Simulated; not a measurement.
# I2Sr4N2, PBE: a self-consistent calculation at fixed positions

Program: an electronic-structure code (development build), plane waves with its own PAW datasets. The cell is strained, with displaced atoms. It was generated, and needn't be a real material.

## Input

Lengths are in Å, energies in eV and positions fractional. Keys for the starting density, mixing and convergence are left out.

```yaml
crystal:
  lattice:
    - [6.085268, 3.594137, -0.1752]
    - [-2.07767, 3.679436, -0.026241]
    - [-0.118295, -2.579396, 7.70694]
  atoms:
    - { symbol: I, position: [0.001024, 0.002144, 0.002914] }
    - { symbol: I, position: [0.49869, 0.485991, 0.993118] }
    - { symbol: Sr, position: [0.106282, 0.381151, 0.668004] }
    - { symbol: Sr, position: [0.615446, 0.793487, 0.66409] }
    - { symbol: Sr, position: [0.392244, 0.140634, 0.308391] }
    - { symbol: Sr, position: [0.866061, 0.64022, 0.318082] }
    - { symbol: "N", position: [0.248094, 0.734103, 0.525094] }
    - { symbol: "N", position: [0.71921, 0.274667, 0.484492] }
kpoints:
  mp_grid: { grid: [3, 5, 3], shift: [0.5, 0.5, 0.5] }
magnetization:
  spin_polarized: false
scf:
  occupations: { method: fermi_dirac }
  lower_state_search: "off"
hamiltonian:
  pseudopotentials: { kind: paw }
  xc: pbe
total_charge: 2
basis:
  ecutwfc: 420
```

## Result

- Free energy: -29992.7364 eV per cell, -3749.0920 eV per atom (its zero depends on the PAW datasets)
- Energy extrapolated to zero smearing: -29992.5272 eV per cell
- Valence electrons: 82
- k-points at the start of the run: 23
- Spin: not polarised

Electrons near each atom are the smooth valence density's integral over a sphere (radii in Å: I 1.40, Sr 1.40, N 1.02). The spheres may overlap, only waves up to 11 Å⁻¹ are summed, and the values aren't ionic charges.

| Atom | Electrons |
|---|---|
| I 1 | 15.05 |
| I 2 | 15.06 |
| Sr 3 | 7.99 |
| Sr 4 | 8.02 |
| Sr 5 | 8.00 |
| Sr 6 | 7.97 |
| N 7 | 4.46 |
| N 8 | 4.54 |

Long-wave Fourier components of the smooth valence density, as its integral over the cell times exp(-iG·r), in electrons:

| h k l | d, Å | Re | Im |
|---|---|---|---|
| 0 0 1 | 7.657 | 6.36 | -0.28 |
| 1 0 0 | 6.926 | -1.53 | 1.05 |
| 1 0 -1 | 5.738 | -0.81 | -1.55 |
| 1 0 1 | 4.691 | 2.44 | -0.65 |
| 0 1 -1 | 4.085 | 5.40 | 0.89 |
| 0 1 0 | 4.060 | -3.92 | 0.46 |
| 0 0 2 | 3.829 | 18.3 | -1.79 |
| 1 0 -2 | 3.676 | 2.37 | 1.62 |
| 1 1 -1 | 3.631 | 20.8 | -0.27 |
| 1 -1 0 | 3.560 | 17.7 | -2.43 |
| 2 0 0 | 3.463 | 17.6 | -1.55 |
| 1 1 0 | 3.447 | 9.67 | -0.60 |
| 2 0 -1 | 3.422 | 10.1 | 1.67 |
| 1 -1 1 | 3.416 | 10.0 | -0.18 |

This state isn't known to be the ground state.
